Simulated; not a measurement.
# F12Ti2Ag2, r2SCAN: a self-consistent calculation at fixed positions

Program: an electronic-structure code (development build), plane waves with its own PAW datasets. The cell is a slab in vacuum. It was generated, and needn't be a real material.

## Input

Lengths are in Å, energies in eV and positions fractional. Keys for the starting density, mixing and convergence are left out.

```yaml
crystal:
  lattice:
    - [5.047423, 0.0, 0.0]
    - [0.327239, 5.698974, 0.0]
    - [0.0, 0.0, 23.56637371]
  atoms:
    - { symbol: F, position: [0.495716, 0.345084, 0.36068341] }
    - { symbol: F, position: [0.986412, 0.729615, 0.52595333] }
    - { symbol: F, position: [0.276321, 0.831301, 0.37987458] }
    - { symbol: F, position: [0.761066, 0.208584, 0.54590287] }
    - { symbol: Ti, position: [0.130971, 0.772648, 0.45252496] }
    - { symbol: Ti, position: [0.608633, 0.176945, 0.61698852] }
    - { symbol: F, position: [0.963874, 0.495388, 0.43346492] }
    - { symbol: F, position: [0.446101, 0.900547, 0.59933843] }
    - { symbol: F, position: [0.306113, 0.057704, 0.47156946] }
    - { symbol: F, position: [0.784365, 0.449342, 0.63842844] }
    - { symbol: F, position: [0.432162, 0.603359, 0.47329303] }
    - { symbol: F, position: [0.903096, 0.9999, 0.63931659] }
    - { symbol: F, position: [0.82571, 0.967637, 0.42963318] }
    - { symbol: F, position: [0.311445, 0.365267, 0.59847259] }
    - { symbol: Ag, position: [0.634877, 0.291623, 0.4548136] }
    - { symbol: Ag, position: [0.114478, 0.675303, 0.61611794] }
kpoints:
  mp_grid: { grid: [4, 3, 1], shift: [0.5, 0.5, 0.0] }
magnetization:
  spin_polarized: false
scf:
  occupations: { method: methfessel_paxton, width: 0.0215 }
  lower_state_search: "off"
hamiltonian:
  pseudopotentials: { kind: paw }
  xc: r2scan
efield:
  axis: 3
  dipole_correction: true
basis:
  ecutwfc: 500
```

## Result

- Free energy: -29937.8729 eV per cell, -1871.1171 eV per atom (its zero depends on the PAW datasets)
- Energy extrapolated to zero smearing: -29937.8728 eV per cell
- Valence electrons: 146
- k-points at the start of the run: 6
- Spin: not polarised

Electrons near each atom are the smooth valence density's integral over a sphere (radii in Å: F 0.96, Ti 1.40, Ag 1.40). The spheres may overlap, only waves up to 11 Å⁻¹ are summed, and the values aren't ionic charges.

| Atom | Electrons |
|---|---|
| F 1 | 6.43 |
| F 2 | 6.75 |
| F 3 | 6.64 |
| F 4 | 6.70 |
| Ti 5 | 12.07 |
| Ti 6 | 12.11 |
| F 7 | 6.73 |
| F 8 | 6.73 |
| F 9 | 6.72 |
| F 10 | 6.74 |
| F 11 | 6.77 |
| F 12 | 6.77 |
| F 13 | 6.70 |
| F 14 | 6.78 |
| Ag 15 | 17.81 |
| Ag 16 | 18.05 |

Long-wave Fourier components of the smooth valence density, as the integral over the cell of the density times exp(-iG·r), in electrons:

| h k l | d, Å | Re | Im |
|---|---|---|---|
| 0 0 1 | 23.566 | -122 | 15.1 |
| 0 0 2 | 11.783 | 63.6 | -17.1 |
| 0 0 3 | 7.856 | -1.64 | 1.47 |
| 0 0 4 | 5.892 | -35.0 | 24.7 |
| 0 1 0 | 5.699 | -3.59 | 0.15 |
| 0 1 1 | 5.539 | 0.41 | -0.03 |
| 0 1 -1 | 5.539 | 4.90 | -0.24 |
| 0 1 2 | 5.130 | 2.37 | -0.25 |
| 0 1 -2 | 5.130 | -3.55 | -0.19 |
| 1 0 0 | 5.039 | -0.44 | 1.16 |
| 1 0 1 | 4.928 | -2.89 | 7.89 |
| 1 0 -1 | 4.928 | 4.10 | -9.99 |
| 0 0 5 | 4.713 | 36.4 | -47.8 |
| 1 0 2 | 4.633 | 1.80 | -9.49 |

This state isn't known to be the ground state.
